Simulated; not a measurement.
# PtK2Cl6, r2SCAN: a self-consistent calculation at fixed positions

Program: an electronic-structure code (development build), plane waves with its own PAW datasets. The cell is strained, with displaced atoms. It was generated, and needn't be a real material.

## Input

Lengths are in Å, energies in eV and positions fractional. Keys for the starting density, mixing and convergence are left out.

```yaml
crystal:
  lattice:
    - [0.010972, 4.987062, 5.009233]
    - [4.996726, 0.005314, 5.01489]
    - [4.990895, 4.986889, 0.011146]
  atoms:
    - { symbol: Pt, position: [0.021257, 0.971825, 0.030994] }
    - { symbol: K, position: [0.217371, 0.202074, 0.287758] }
    - { symbol: K, position: [0.768649, 0.728544, 0.772596] }
    - { symbol: Cl, position: [0.779267, 0.221936, 0.248499] }
    - { symbol: Cl, position: [0.217988, 0.782726, 0.275895] }
    - { symbol: Cl, position: [0.219551, 0.745562, 0.784696] }
    - { symbol: Cl, position: [0.72096, 0.288649, 0.740641] }
    - { symbol: Cl, position: [0.300245, 0.164403, 0.767864] }
    - { symbol: Cl, position: [0.782182, 0.802451, 0.205918] }
kpoints:
  mp_grid: { grid: [3, 3, 3], shift: [0.5, 0.5, 0.0] }
magnetization:
  spin_polarized: false
scf:
  occupations: { method: fermi_dirac, width: 0.0828 }
  lower_state_search: "off"
hamiltonian:
  pseudopotentials: { kind: paw }
  xc: r2scan
basis:
  ecutwfc: 500
```

## Result

- Free energy: -22134.0370 eV per cell, -2459.3374 eV per atom (its zero depends on the PAW datasets)
- Energy extrapolated to zero smearing: -22134.0367 eV per cell
- Valence electrons: 78
- k-points at the start of the run: 14
- Spin: not polarised

Electrons near each atom are the smooth valence density's integral over a sphere (radii in Å: Pt 1.40, K 1.40, Cl 1.28). The spheres may overlap, only waves up to 11 Å⁻¹ are summed, and the values aren't ionic charges.

| Atom | Electrons |
|---|---|
| Pt 1 | 17.28 |
| K 2 | 7.80 |
| K 3 | 7.79 |
| Cl 4 | 6.23 |
| Cl 5 | 6.29 |
| Cl 6 | 6.21 |
| Cl 7 | 6.11 |
| Cl 8 | 6.23 |
| Cl 9 | 6.50 |

Long-wave Fourier components of the smooth valence density, as the integral over the cell of the density times exp(-iG·r), in electrons:

| h k l | d, Å | Re | Im |
|---|---|---|---|
| 1 1 1 | 5.776 | 13.4 | -2.48 |
| 0 1 0 | 5.768 | 21.8 | 3.42 |
| 1 0 0 | 5.759 | 19.1 | -1.64 |
| 0 0 1 | 5.759 | 16.6 | -2.51 |
| 1 1 0 | 5.006 | 13.2 | -0.50 |
| 0 1 1 | 4.988 | 10.9 | -1.63 |
| 1 0 1 | 4.984 | 10.6 | -7.27 |
| 1 2 1 | 3.540 | 15.3 | -0.19 |
| 2 1 1 | 3.534 | 14.0 | -0.29 |
| 0 1 -1 | 3.530 | 14.7 | 12.0 |
| 1 0 -1 | 3.528 | 15.0 | 7.33 |
| 1 1 2 | 3.528 | 14.3 | -3.40 |
| 1 -1 0 | 3.524 | 13.7 | -11.0 |
| 2 2 1 | 3.021 | 9.96 | 1.06 |

This state isn't known to be the ground state.
